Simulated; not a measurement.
# Sr2F2Bi2S4, r2SCAN: a self-consistent calculation at fixed positions

Program: an electronic-structure code (development build), plane waves with its own PAW datasets. The cell is strained, with displaced atoms. It was generated, and needn't be a real material.

## Input

Lengths are in Å, energies in eV and positions fractional. Keys for the starting density, mixing and convergence are left out.

```yaml
crystal:
  lattice:
    - [4.136593, -0.013734, 0.029988]
    - [-0.013734, 4.146541, 0.058175]
    - [0.101559, 0.197016, 13.773461]
  atoms:
    - { symbol: Sr, position: [0.248155, 0.269539, 0.115478] }
    - { symbol: Sr, position: [0.758866, 0.767972, 0.895854] }
    - { symbol: F, position: [0.68199, 0.258149, 0.999247] }
    - { symbol: F, position: [0.221331, 0.776591, 0.0024] }
    - { symbol: Bi, position: [0.255506, 0.233838, 0.632515] }
    - { symbol: Bi, position: [0.757102, 0.770605, 0.373534] }
    - { symbol: S, position: [0.252625, 0.255046, 0.381056] }
    - { symbol: S, position: [0.765643, 0.75003, 0.624962] }
    - { symbol: S, position: [0.27693, 0.272236, 0.799017] }
    - { symbol: S, position: [0.729285, 0.760379, 0.183872] }
kpoints:
  mp_grid: { grid: [4, 4, 2], shift: [0.5, 0.5, 0.5] }
magnetization:
  spin_polarized: false
scf:
  occupations: { method: fermi_dirac }
  lower_state_search: "off"
hamiltonian:
  pseudopotentials: { kind: paw }
  xc: r2scan
basis:
  ecutwfc: 500
```

## Result

- Free energy: -37188.5489 eV per cell, -3718.8549 eV per atom (its zero depends on the PAW datasets)
- Energy extrapolated to zero smearing: -37188.5483 eV per cell
- Valence electrons: 88
- k-points at the start of the run: 16
- Spin: not polarised

Electrons near each atom are the smooth valence density's integral over a sphere (radii in Å: Sr 1.40, F 0.96, Bi 1.40, S 1.32). The spheres may overlap, only waves up to 11 Å⁻¹ are summed, and the values aren't ionic charges.

| Atom | Electrons |
|---|---|
| Sr 1 | 8.00 |
| Sr 2 | 7.97 |
| F 3 | 6.74 |
| F 4 | 6.74 |
| Bi 5 | 12.74 |
| Bi 6 | 12.55 |
| S 7 | 5.22 |
| S 8 | 5.23 |
| S 9 | 5.46 |
| S 10 | 5.32 |

Long-wave Fourier components of the smooth valence density, as the integral over the cell of the density times exp(-iG·r), in electrons:

| h k l | d, Å | Re | Im |
|---|---|---|---|
| 0 0 1 | 13.768 | 4.54 | 0.16 |
| 0 0 2 | 6.884 | 7.80 | -1.27 |
| 0 0 3 | 4.589 | 21.0 | -1.96 |
| 0 1 0 | 4.145 | 2.62 | -0.10 |
| 1 0 0 | 4.136 | -1.83 | -0.50 |
| 0 1 1 | 4.001 | 7.84 | 0.53 |
| 1 0 1 | 3.978 | 6.57 | -0.24 |
| 1 0 -1 | 3.945 | -10.2 | 0.34 |
| 0 1 -1 | 3.938 | -9.43 | 0.38 |
| 0 1 2 | 3.597 | -16.6 | 2.55 |
| 1 0 2 | 3.569 | -18.6 | 1.71 |
| 1 0 -2 | 3.523 | 17.5 | 0.70 |
| 0 1 -2 | 3.507 | 18.2 | 0.60 |
| 0 0 4 | 3.442 | -21.0 | 3.15 |

This state isn't known to be the ground state.
